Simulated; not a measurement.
# Ni2Co2As2, a composed functional: a self-consistent calculation at fixed positions

Program: an electronic-structure code (development build), plane waves with its own PAW datasets. The cell is a known structure type with other elements put in, at an estimated volume. It was generated, and needn't be a real material.

## Input

Lengths are in Å, energies in eV and positions fractional. Keys for the starting density, mixing and convergence are left out.

```yaml
crystal:
  lattice:
    - [3.449325, 0.0, 0.0]
    - [0.0, 3.449325, 0.0]
    - [0.0, 0.0, 5.98302]
  atoms:
    - { symbol: Ni, position: [0.75, 0.25, 0.0] }
    - { symbol: Ni, position: [0.25, 0.75, 0.0] }
    - { symbol: Co, position: [0.25, 0.25, 0.3604] }
    - { symbol: Co, position: [0.75, 0.75, 0.6396] }
    - { symbol: As, position: [0.25, 0.25, 0.7508] }
    - { symbol: As, position: [0.75, 0.75, 0.2492] }
kpoints:
  mp_grid: { grid: [5, 5, 3], shift: [0.0, 0.0, 0.0] }
magnetization:
  spin_polarized: false
scf:
  occupations: { method: fermi_dirac }
  lower_state_search: "off"
hamiltonian:
  pseudopotentials: { kind: paw }
  xc: { exchange: r2scan, correlation: pbe }
basis:
  ecutwfc: 500
```

## Result

- Free energy: -31679.7775 eV per cell, -5279.9629 eV per atom (its zero depends on the PAW datasets)
- Energy extrapolated to zero smearing: -31679.7478 eV per cell
- Valence electrons: 100
- k-points at the start of the run: 12
- Spin: not polarised

Electrons near each atom are the smooth valence density's integral over a sphere (radii in Å: Ni 1.38, Co 1.39, As 1.40). The spheres may overlap, only waves up to 11 Å⁻¹ are summed, and the values aren't ionic charges.

| Atom | Electrons |
|---|---|
| Ni 1 | 18.49 |
| Ni 2 | 18.49 |
| Co 3 | 16.75 |
| Co 4 | 16.75 |
| As 5 | 14.82 |
| As 6 | 14.82 |

Long-wave Fourier components of the smooth valence density, as the integral over the cell of the density times exp(-iG·r), in electrons:

| h k l | d, Å | Re | Im |
|---|---|---|---|
| 0 0 1 | 5.983 | 13.4 | 0.00 |
| 0 0 2 | 2.991 | 2.68 | 0.00 |
| 0 1 1 | 2.988 | 0.64 | 0.00 |
| 0 1 -1 | 2.988 | -0.64 | 0.00 |
| 1 0 1 | 2.988 | 0.64 | 0.00 |
| 1 0 -1 | 2.988 | -0.64 | 0.00 |
| 1 1 0 | 2.439 | -15.2 | 0.00 |
| 1 -1 0 | 2.439 | 15.2 | 0.00 |
| 0 1 2 | 2.260 | 21.0 | 0.00 |
| 0 1 -2 | 2.260 | -21.0 | 0.00 |
| 1 0 2 | 2.260 | 21.0 | 0.00 |
| 1 0 -2 | 2.260 | -21.0 | 0.00 |
| 1 1 1 | 2.259 | 36.5 | 0.00 |
| 1 1 -1 | 2.259 | 36.5 | 0.00 |

This state isn't known to be the ground state. Spin polarisation was switched off, and a magnetic state may lie much lower.
